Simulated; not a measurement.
# Hg3Sr3O6, PBE: a self-consistent calculation at fixed positions

Program: an electronic-structure code (development build), plane waves with its own PAW datasets. The cell is strained, with displaced atoms. It was generated, and needn't be a real material.

## Input

Lengths are in Å, energies in eV and positions fractional. Keys for the starting density, mixing and convergence are left out.

```yaml
crystal:
  lattice:
    - [3.808718, 0.029263, 0.008668]
    - [-1.879017, 3.296964, 0.005126]
    - [0.042943, 0.054118, 18.84097]
  atoms:
    - { symbol: Hg, position: [0.367327, 0.009578, 0.662444] }
    - { symbol: Hg, position: [0.007297, 0.326742, 0.330875] }
    - { symbol: Hg, position: [0.662173, 0.679495, 0.99809] }
    - { symbol: Sr, position: [0.39308, 0.018081, 0.16167] }
    - { symbol: Sr, position: [0.958809, 0.33944, 0.835854] }
    - { symbol: Sr, position: [0.653532, 0.631436, 0.499971] }
    - { symbol: O, position: [0.65685, 0.649434, 0.106284] }
    - { symbol: O, position: [0.425505, 0.06102, 0.772045] }
    - { symbol: O, position: [0.995209, 0.363528, 0.434361] }
    - { symbol: O, position: [0.642901, 0.65632, 0.901444] }
    - { symbol: O, position: [0.988491, 0.363928, 0.227494] }
    - { symbol: O, position: [0.402573, 0.984733, 0.55551] }
kpoints:
  mp_grid: { grid: [5, 5, 1], shift: [0.5, 0.5, 0.0] }
magnetization:
  spin_polarized: false
scf:
  occupations: { method: fermi_dirac }
  lower_state_search: "off"
hamiltonian:
  pseudopotentials: { kind: paw }
  xc: pbe
basis:
  ecutwfc: 420
```

## Result

- Free energy: -55481.7679 eV per cell, -4623.4807 eV per atom (its zero depends on the PAW datasets)
- Energy extrapolated to zero smearing: -55481.7675 eV per cell
- Valence electrons: 126
- k-points at the start of the run: 13
- Spin: not polarised

Electrons near each atom are the smooth valence density's integral over a sphere (radii in Å: Hg 1.40, Sr 1.40, O 0.95). The spheres may overlap, only waves up to 11 Å⁻¹ are summed, and the values aren't ionic charges.

| Atom | Electrons |
|---|---|
| Hg 1 | 18.67 |
| Hg 2 | 18.87 |
| Hg 3 | 19.02 |
| Sr 4 | 8.21 |
| Sr 5 | 8.22 |
| Sr 6 | 8.22 |
| O 7 | 5.64 |
| O 8 | 5.62 |
| O 9 | 5.66 |
| O 10 | 5.76 |
| O 11 | 5.65 |
| O 12 | 5.64 |

Long-wave Fourier components of the smooth valence density, as the integral over the cell of the density times exp(-iG·r), in electrons:

| h k l | d, Å | Re | Im |
|---|---|---|---|
| 0 0 1 | 18.841 | 0.34 | -0.74 |
| 0 0 2 | 9.420 | 1.58 | -0.09 |
| 0 0 3 | 6.280 | 15.1 | 2.23 |
| 0 0 4 | 4.710 | -1.04 | 0.17 |
| 0 0 5 | 3.768 | -0.76 | 1.39 |
| 1 0 0 | 3.324 | -8.95 | 6.59 |
| 0 1 0 | 3.311 | -2.30 | -2.46 |
| 1 -1 0 | 3.280 | -7.43 | 3.41 |
| 1 0 1 | 3.277 | -2.88 | -4.05 |
| 1 0 -1 | 3.269 | -18.1 | 43.7 |
| 0 1 1 | 3.264 | -20.4 | 40.6 |
| 0 1 -1 | 3.258 | -0.83 | -0.27 |
| 1 -1 1 | 3.232 | 46.5 | -1.51 |
| 1 -1 -1 | 3.231 | 2.97 | 2.94 |

This state isn't known to be the ground state.
